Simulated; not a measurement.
# ScP, PBE: a self-consistent calculation at fixed positions

Program: an electronic-structure code (development build), plane waves with its own PAW datasets. The cell is a known structure type with other elements put in, then strained and with its atoms displaced. It was generated, and needn't be a real material.

## Input

Lengths are in Å, energies in eV and positions fractional. Keys for the starting density, mixing and convergence are left out.

```yaml
crystal:
  lattice:
    - [0.033607, 2.681343, 2.631704]
    - [2.666036, 0.065268, 2.600042]
    - [2.699468, 2.683114, 0.031836]
  atoms:
    - { symbol: Sc, position: [0.98711, 0.011623, 0.001072] }
    - { symbol: P, position: [0.515672, 0.494429, 0.504249] }
kpoints:
  mp_grid: { grid: [6, 6, 6], shift: [0.0, 0.0, 0.5] }
magnetization:
  spin_polarized: false
scf:
  occupations: { method: fermi_dirac }
  lower_state_search: "off"
hamiltonian:
  pseudopotentials: { kind: paw }
  xc: pbe
basis:
  ecutwfc: 420
```

## Result

- Free energy: -2894.4813 eV per cell, -1447.2406 eV per atom (its zero depends on the PAW datasets)
- Energy extrapolated to zero smearing: -2894.4757 eV per cell
- Valence electrons: 16
- k-points at the start of the run: 108
- Spin: not polarised

Electrons near each atom are the smooth valence density's integral over a sphere (radii in Å: Sc 1.40, P 1.39). The spheres may overlap, only waves up to 11 Å⁻¹ are summed, and the values aren't ionic charges.

| Atom | Electrons |
|---|---|
| Sc 1 | 9.65 |
| P 2 | 4.71 |

Long-wave Fourier components of the smooth valence density, as the integral over the cell of the density times exp(-iG·r), in electrons:

| h k l | d, Å | Re | Im |
|---|---|---|---|
| 1 1 1 | 3.096 | 4.50 | 0.20 |
| 0 0 1 | 3.046 | 4.48 | 0.01 |
| 1 0 0 | 3.045 | 4.47 | 0.72 |
| 0 1 0 | 2.996 | 4.45 | -0.53 |
| 0 1 1 | 2.665 | 7.01 | -0.44 |
| 1 0 1 | 2.648 | 6.93 | 0.24 |
| 1 1 0 | 2.599 | 6.74 | -0.04 |
| 1 1 2 | 1.903 | 3.96 | -0.04 |
| 2 1 1 | 1.878 | 3.82 | 0.27 |
| 1 0 -1 | 1.861 | 3.76 | 0.31 |
| 1 2 1 | 1.861 | 3.76 | -0.27 |
| 1 -1 0 | 1.855 | 3.72 | 0.54 |
| 0 1 -1 | 1.833 | 3.64 | -0.23 |
| 1 2 2 | 1.617 | 3.01 | -0.22 |

This state isn't known to be the ground state.
